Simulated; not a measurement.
# F6KAgRb2, r2SCAN: a self-consistent calculation at fixed positions

Program: an electronic-structure code (development build), plane waves with its own PAW datasets. The cell is a known structure type with other elements put in, then strained and with its atoms displaced. It was generated, and needn't be a real material.

## Input

Lengths are in Å, energies in eV and positions fractional. Keys for the starting density, mixing and convergence are left out.

```yaml
crystal:
  lattice:
    - [0.241396, 4.415132, 4.528556]
    - [4.674963, 0.137093, 4.63286]
    - [4.667093, 4.511565, 0.144963]
  atoms:
    - { symbol: F, position: [0.780151, 0.24651, 0.214924] }
    - { symbol: F, position: [0.226777, 0.766128, 0.236724] }
    - { symbol: F, position: [0.19887, 0.74949, 0.832577] }
    - { symbol: F, position: [0.742529, 0.248622, 0.782818] }
    - { symbol: F, position: [0.199278, 0.23612, 0.770256] }
    - { symbol: F, position: [0.765491, 0.745656, 0.247815] }
    - { symbol: K, position: [0.503599, 0.491795, 0.513086] }
    - { symbol: Ag, position: [0.988798, 0.032214, 0.97755] }
    - { symbol: Rb, position: [0.235664, 0.263199, 0.261956] }
    - { symbol: Rb, position: [0.771789, 0.701724, 0.766541] }
kpoints:
  mp_grid: { grid: [4, 4, 4], shift: [0.5, 0.5, 0.0] }
magnetization:
  spin_polarized: false
scf:
  occupations: { method: methfessel_paxton, width: 0.0243 }
  lower_state_search: "off"
hamiltonian:
  pseudopotentials: { kind: paw }
  xc: r2scan
basis:
  ecutwfc: 500
```

## Result

- Free energy: -20565.0471 eV per cell, -2056.5047 eV per atom (its zero depends on the PAW datasets)
- Energy extrapolated to zero smearing: -20565.0471 eV per cell
- Valence electrons: 88
- k-points at the start of the run: 32
- Spin: not polarised

Electrons near each atom are the smooth valence density's integral over a sphere (radii in Å: F 0.96, K 1.40, Ag 1.40, Rb 1.40). The spheres may overlap, only waves up to 11 Å⁻¹ are summed, and the values aren't ionic charges.

| Atom | Electrons |
|---|---|
| F 1 | 6.70 |
| F 2 | 6.67 |
| F 3 | 6.71 |
| F 4 | 6.75 |
| F 5 | 6.76 |
| F 6 | 6.67 |
| K 7 | 8.00 |
| Ag 8 | 18.48 |
| Rb 9 | 7.44 |
| Rb 10 | 7.45 |

Long-wave Fourier components of the smooth valence density, as its integral over the cell times exp(-iG·r), in electrons:

| h k l | d, Å | Re | Im |
|---|---|---|---|
| 1 1 1 | 5.375 | 15.5 | 0.64 |
| 0 1 0 | 5.159 | 7.29 | -3.74 |
| 0 0 1 | 5.154 | 16.5 | 1.80 |
| 1 0 0 | 5.007 | 16.9 | 1.85 |
| 0 1 1 | 4.540 | 23.7 | -1.14 |
| 1 1 0 | 4.503 | 22.7 | -3.33 |
| 1 0 1 | 4.390 | 22.3 | 3.01 |
| 1 2 1 | 3.288 | 16.2 | -3.47 |
| 1 1 2 | 3.241 | 17.9 | 4.01 |
| 2 1 1 | 3.155 | 16.8 | -2.93 |
| 0 1 -1 | 3.133 | 13.9 | -1.62 |
| 1 0 -1 | 3.113 | 18.1 | -1.98 |
| 1 -1 0 | 3.078 | 14.7 | 0.35 |
| 1 2 2 | 2.813 | 3.95 | 0.69 |

This state isn't known to be the ground state.
